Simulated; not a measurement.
# C2S4Rb4, a composed functional: a self-consistent calculation at fixed positions

Program: an electronic-structure code (development build), plane waves with its own PAW datasets. The cell is a known structure type with other elements put in, at an estimated volume. It was generated, and needn't be a real material.

## Input

Lengths are in Å, energies in eV and positions fractional. Keys for the starting density, mixing and convergence are left out.

```yaml
crystal:
  lattice:
    - [0.0, 0.0, 6.292187]
    - [7.444872, 0.0, 0.0]
    - [3.722436, 6.759638, -3.146094]
  atoms:
    - { symbol: C, position: [0.25, 0.0, 0.0] }
    - { symbol: C, position: [0.75, 0.0, 0.0] }
    - { symbol: S, position: [0.9047, 0.2732, 0.8094] }
    - { symbol: S, position: [0.0953, 0.7268, 0.1906] }
    - { symbol: S, position: [0.5953, 0.0826, 0.1906] }
    - { symbol: S, position: [0.4047, 0.9174, 0.8094] }
    - { symbol: Rb, position: [0.1504, 0.1924, 0.3008] }
    - { symbol: Rb, position: [0.8496, 0.8076, 0.6992] }
    - { symbol: Rb, position: [0.3496, 0.4932, 0.6992] }
    - { symbol: Rb, position: [0.6504, 0.5068, 0.3008] }
kpoints:
  mp_grid: { grid: [2, 2, 2], shift: [0, 0, 0] }
magnetization:
  spin_polarized: false
scf:
  occupations: { method: fermi_dirac }
hamiltonian:
  pseudopotentials: { kind: paw }
  xc:
    exchange: pbe
    correlation: pbe
    exx: [{ coeff: 0.267, omega: 0.991 }, { coeff: 0.066 }]
basis:
  ecutwfc: 420
```

## Result

The hybrid ran on the mesh above. Its free energy and density were then corrected to a 3×3×3 mesh, by adding the change that a PBE run showed between the two meshes.

- Free energy: -17186.2034 eV per cell, -1718.6203 eV per atom (its zero depends on the PAW datasets)
- Valence electrons: 68
- k-points at the start of the run: 5
- Spin: not polarised

Electrons near each atom are the smooth valence density's integral over a sphere (radii in Å: C 1.06, S 1.32, Rb 1.40). The spheres may overlap, only waves up to 11 Å⁻¹ are summed, and the values aren't ionic charges.

| Atom | Electrons |
|---|---|
| C 1 | 2.97 |
| C 2 | 2.97 |
| S 3 | 5.11 |
| S 4 | 5.11 |
| S 5 | 5.11 |
| S 6 | 5.11 |
| Rb 7 | 7.45 |
| Rb 8 | 7.45 |
| Rb 9 | 7.45 |
| Rb 10 | 7.45 |

Long-wave Fourier components of the smooth valence density, as its integral over the cell times exp(-iG·r), in electrons:

| h k l | d, Å | Re | Im |
|---|---|---|---|
| 0 0 1 | 6.760 | 5.52 | 0.00 |
| 0 1 0 | 6.521 | 5.11 | 0.00 |
| 0 1 1 | 6.521 | 5.11 | 0.00 |
| 1 1 1 | 3.917 | -4.55 | 0.00 |
| 1 1 -1 | 3.917 | 4.55 | 0.00 |
| 1 -1 0 | 3.917 | 4.55 | 0.00 |
| 1 -1 -2 | 3.917 | -4.55 | 0.00 |
| 0 1 -1 | 3.855 | 15.0 | 0.00 |
| 0 1 2 | 3.855 | 15.0 | 0.00 |
| 0 2 1 | 3.722 | -12.2 | 0.00 |
| 0 0 2 | 3.380 | -20.1 | 0.00 |
| 0 2 0 | 3.261 | 3.96 | 0.00 |
| 0 2 2 | 3.261 | 3.96 | 0.00 |
| 2 0 -1 | 3.146 | 24.7 | 0.00 |

This state isn't known to be the ground state.
